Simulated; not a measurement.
# N2SLi2, PBE: a self-consistent calculation at fixed positions

Program: an electronic-structure code (development build), plane waves with its own PAW datasets. The cell is a known structure type with other elements put in, at an estimated volume. It was generated, and needn't be a real material.

## Input

Lengths are in Å, energies in eV and positions fractional. Keys for the starting density, mixing and convergence are left out.

```yaml
crystal:
  lattice:
    - [0.0, 4.050002, 0.0]
    - [4.050002, 0.0, 0.0]
    - [2.025001, 2.025001, -4.760702]
  atoms:
    - { symbol: "N", position: [0.1419, 0.1419, 0.7162] }
    - { symbol: "N", position: [0.8581, 0.8581, 0.2838] }
    - { symbol: S, position: [0.0, 0.0, 0.0] }
    - { symbol: Li, position: [0.75, 0.25, 0.5] }
    - { symbol: Li, position: [0.25, 0.75, 0.5] }
kpoints:
  mp_grid: { grid: [5, 5, 4], shift: [0.5, 0.5, 0.0] }
magnetization:
  spin_polarized: false
scf:
  occupations: { method: fermi_dirac }
  lower_state_search: "off"
hamiltonian:
  pseudopotentials: { kind: paw }
  xc: pbe
basis:
  ecutwfc: 420
```

## Result

- Free energy: -2076.4127 eV per cell, -415.2825 eV per atom (its zero depends on the PAW datasets)
- Energy extrapolated to zero smearing: -2076.4112 eV per cell
- Valence electrons: 22
- k-points at the start of the run: 33
- Spin: not polarised

Electrons near each atom are the smooth valence density's integral over a sphere (radii in Å: N 1.02, S 1.32, Li 1.40). The spheres may overlap, only waves up to 11 Å⁻¹ are summed, and the values aren't ionic charges.

| Atom | Electrons |
|---|---|
| N 1 | 5.41 |
| N 2 | 5.41 |
| S 3 | 8.37 |
| Li 4 | 2.67 |
| Li 5 | 2.67 |

Long-wave Fourier components of the smooth valence density, as its integral over the cell times exp(-iG·r), in electrons:

| h k l | d, Å | Re | Im |
|---|---|---|---|
| 0 0 1 | 4.761 | -2.11 | 0.00 |
| 0 1 0 | 3.727 | 8.32 | 0.00 |
| 0 1 1 | 3.727 | 8.32 | 0.00 |
| 1 0 0 | 3.727 | 8.32 | 0.00 |
| 1 0 1 | 3.727 | 8.32 | 0.00 |
| 1 1 1 | 2.864 | 5.37 | 0.00 |
| 1 -1 0 | 2.864 | 5.37 | 0.00 |
| 0 1 2 | 2.498 | -3.51 | 0.00 |
| 0 1 -1 | 2.498 | -3.51 | 0.00 |
| 1 0 2 | 2.498 | -3.51 | 0.00 |
| 1 0 -1 | 2.498 | -3.51 | 0.00 |
| 1 1 0 | 2.454 | 3.72 | 0.00 |
| 1 1 2 | 2.454 | 3.72 | 0.00 |
| 1 -1 1 | 2.454 | 3.72 | 0.00 |

This state isn't known to be the ground state.
